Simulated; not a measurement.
# B2Pb5N6, r2SCAN: a self-consistent calculation at fixed positions

Program: an electronic-structure code (development build), plane waves with its own PAW datasets. The cell is a known structure type with other elements put in, at an estimated volume. It was generated, and needn't be a real material.

## Input

Lengths are in Å, energies in eV and positions fractional. Keys for the starting density, mixing and convergence are left out.

```yaml
crystal:
  lattice:
    - [0.0, 3.657252, 0.0]
    - [6.249422, -1.828626, 0.0]
    - [2.492733, 0.0, -8.673183]
  atoms:
    - { symbol: B, position: [0.9446, 0.8892, 0.5852] }
    - { symbol: B, position: [0.0554, 0.1108, 0.4148] }
    - { symbol: Pb, position: [0.37571, 0.75142, 0.3762] }
    - { symbol: Pb, position: [0.62429, 0.24858, 0.6238] }
    - { symbol: Pb, position: [0.31041, 0.62082, 0.81454] }
    - { symbol: Pb, position: [0.68959, 0.37918, 0.18546] }
    - { symbol: "N", position: [0.0262, 0.0524, 0.26] }
    - { symbol: "N", position: [0.9738, 0.9476, 0.74] }
    - { symbol: "N", position: [0.3442, 0.6884, 0.0783] }
    - { symbol: "N", position: [0.6558, 0.3116, 0.9217] }
    - { symbol: Pb, position: [0.0, 0.0, 0.0] }
    - { symbol: "N", position: [0.1725, 0.345, 0.4135] }
    - { symbol: "N", position: [0.8275, 0.655, 0.5865] }
kpoints:
  mp_grid: { grid: [5, 3, 2], shift: [0.0, 0.0, 0.0] }
magnetization:
  spin_polarized: false
scf:
  occupations: { method: fermi_dirac }
  lower_state_search: "off"
hamiltonian:
  pseudopotentials: { kind: paw }
  xc: r2scan
basis:
  ecutwfc: 500
```

## Result

- Free energy: -62218.9392 eV per cell, -4786.0722 eV per atom (its zero depends on the PAW datasets)
- Energy extrapolated to zero smearing: -62218.8509 eV per cell
- Valence electrons: 106
- k-points at the start of the run: 16
- Spin: not polarised

Electrons near each atom are the smooth valence density's integral over a sphere (radii in Å: B 1.15, Pb 1.40, N 1.02). The spheres may overlap, only waves up to 11 Å⁻¹ are summed, and the values aren't ionic charges.

| Atom | Electrons |
|---|---|
| B 1 | 3.83 |
| B 2 | 3.83 |
| Pb 3 | 11.89 |
| Pb 4 | 11.89 |
| Pb 5 | 11.87 |
| Pb 6 | 11.87 |
| N 7 | 4.85 |
| N 8 | 4.85 |
| N 9 | 4.52 |
| N 10 | 4.52 |
| Pb 11 | 11.84 |
| N 12 | 4.93 |
| N 13 | 4.93 |

Long-wave Fourier components of the smooth valence density, as its integral over the cell times exp(-iG·r), in electrons:

| h k l | d, Å | Re | Im |
|---|---|---|---|
| 0 0 1 | 8.673 | -0.30 | 0.00 |
| 0 1 0 | 6.006 | -1.28 | 0.00 |
| 0 1 1 | 5.735 | -0.35 | 0.00 |
| 0 1 -1 | 4.402 | 4.82 | 0.00 |
| 0 0 2 | 4.337 | -1.34 | 0.00 |
| 0 1 2 | 4.093 | -4.99 | 0.00 |
| 1 0 0 | 3.499 | 0.05 | 0.00 |
| 1 -1 0 | 3.499 | 0.05 | 0.00 |
| 1 0 1 | 3.339 | 2.33 | 0.00 |
| 1 -1 -1 | 3.339 | 2.33 | 0.00 |
| 1 0 -1 | 3.158 | 6.41 | 0.00 |
| 1 -1 1 | 3.158 | 6.41 | 0.00 |
| 0 1 -2 | 3.130 | 17.5 | 0.00 |
| 0 2 1 | 3.116 | 26.0 | 0.00 |

This state isn't known to be the ground state.
